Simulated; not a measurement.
# Tm2Cd4, r2SCAN: a self-consistent calculation at fixed positions

Program: an electronic-structure code (development build), plane waves with its own PAW datasets. The cell is a known structure type with other elements put in, then strained and with its atoms displaced. It was generated, and needn't be a real material.

## Input

Lengths are in Å, energies in eV and positions fractional. Keys for the starting density, mixing and convergence are left out.

```yaml
crystal:
  lattice:
    - [-2.533278, 4.130928, 4.14597]
    - [5.066444, 0.00034, -0.000407]
    - [2.533833, 4.133251, -4.147946]
  atoms:
    - { symbol: Tm, position: [0.308943, 0.070834, 0.197423] }
    - { symbol: Tm, position: [0.683185, 0.940514, 0.80287] }
    - { symbol: Cd, position: [0.276136, 0.323919, 0.60292] }
    - { symbol: Cd, position: [0.896068, 0.334013, 0.226926] }
    - { symbol: Cd, position: [0.718925, 0.678932, 0.397321] }
    - { symbol: Cd, position: [0.11612, 0.683009, 0.772261] }
kpoints:
  mp_grid: { grid: [3, 4, 3], shift: [0.5, 0.0, 0.5] }
magnetization:
  spin_polarized: false
scf:
  occupations: { method: fermi_dirac }
  lower_state_search: standard
hamiltonian:
  pseudopotentials: { kind: paw }
  xc: r2scan
basis:
  ecutwfc: 500
```

## Result

- Free energy: -58918.3666 eV per cell, -9819.7278 eV per atom (its zero depends on the PAW datasets)
- Energy extrapolated to zero smearing: -58918.0245 eV per cell
- Valence electrons: 126
- k-points at the start of the run: 19
- Spin: not polarised

Electrons near each atom are the smooth valence density's integral over a sphere (radii in Å: Tm 1.40, Cd 1.40). The spheres may overlap, only waves up to 11 Å⁻¹ are summed, and the values aren't ionic charges.

| Atom | Electrons |
|---|---|
| Tm 1 | 20.70 |
| Tm 2 | 20.70 |
| Cd 3 | 18.76 |
| Cd 4 | 18.73 |
| Cd 5 | 18.74 |
| Cd 6 | 18.75 |

Long-wave Fourier components of the smooth valence density, as the integral over the cell of the density times exp(-iG·r), in electrons:

| h k l | d, Å | Re | Im |
|---|---|---|---|
| 0 0 1 | 5.855 | -10.2 | 0.02 |
| 1 0 0 | 5.853 | 5.46 | -1.54 |
| 1 -1 -1 | 4.324 | -1.43 | 1.46 |
| 0 1 0 | 4.323 | 4.85 | -0.29 |
| 0 1 1 | 4.320 | -4.62 | 1.39 |
| 1 -1 0 | 4.319 | 1.92 | 0.35 |
| 1 0 -1 | 4.147 | -3.73 | 1.16 |
| 1 0 1 | 4.132 | 10.8 | -1.38 |
| 1 -1 -2 | 2.992 | 39.8 | 1.39 |
| 0 1 -1 | 2.991 | 38.0 | -1.92 |
| 2 -1 -1 | 2.991 | -34.8 | -2.61 |
| 1 1 0 | 2.991 | -38.6 | -0.43 |
| 0 1 2 | 2.988 | -51.8 | 1.17 |
| 1 -1 1 | 2.987 | -47.6 | -2.23 |

This state isn't known to be the ground state. Spin polarisation was switched off, and a magnetic state may lie much lower.
